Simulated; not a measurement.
# Bi, HSE06: a self-consistent calculation at fixed positions

Program: an electronic-structure code (development build), plane waves with its own PAW datasets. The cell is a known structure type with other elements put in, at an estimated volume. It was generated, and needn't be a real material.

## Input

Lengths are in Å, energies in eV and positions fractional. Keys for the starting density, mixing and convergence are left out.

```yaml
crystal:
  lattice:
    - [0.0, 2.53004, 2.53004]
    - [2.53004, 0.0, 2.53004]
    - [2.53004, 2.53004, 0.0]
  atoms:
    - { symbol: Bi, position: [0.0, 0.0, 0.0] }
kpoints:
  mp_grid: { grid: [4, 4, 4], shift: [0, 0, 0] }
magnetization:
  spin_polarized: false
scf:
  occupations: { method: fermi_dirac }
hamiltonian:
  pseudopotentials: { kind: paw }
  xc: hse06
basis:
  ecutwfc: 420
```

## Result

The hybrid ran on the mesh above. Its free energy and density were then corrected to a 6×6×6 mesh, by adding the change that a PBE run showed between the two meshes.

- Free energy: -12400.1055 eV per cell, -12400.1055 eV per atom (its zero depends on the PAW datasets)
- Valence electrons: 15
- k-points at the start of the run: 8
- Spin: not polarised

Electrons near each atom are the smooth valence density's integral over a sphere (radii in Å: Bi 1.40). The spheres may overlap, only waves up to 11 Å⁻¹ are summed, and the values aren't ionic charges.

| Atom | Electrons |
|---|---|
| Bi 1 | 12.68 |

Long-wave Fourier components of the smooth valence density, as its integral over the cell times exp(-iG·r), in electrons:

| h k l | d, Å | Re | Im |
|---|---|---|---|
| 0 0 1 | 2.921 | 7.61 | 0.00 |
| 0 1 0 | 2.921 | 7.61 | 0.00 |
| 1 0 0 | 2.921 | 7.61 | 0.00 |
| 1 1 1 | 2.921 | 7.61 | 0.00 |
| 0 1 1 | 2.530 | 6.37 | 0.00 |
| 1 0 1 | 2.530 | 6.37 | 0.00 |
| 1 1 0 | 2.530 | 6.37 | 0.00 |
| 1 2 1 | 1.789 | 3.53 | 0.00 |
| 2 1 1 | 1.789 | 3.53 | 0.00 |
| 0 1 -1 | 1.789 | 3.53 | 0.00 |
| 1 0 -1 | 1.789 | 3.53 | 0.00 |
| 1 1 2 | 1.789 | 3.53 | 0.00 |
| 1 -1 0 | 1.789 | 3.53 | 0.00 |
| 0 1 2 | 1.526 | 2.34 | 0.00 |

This state isn't known to be the ground state.
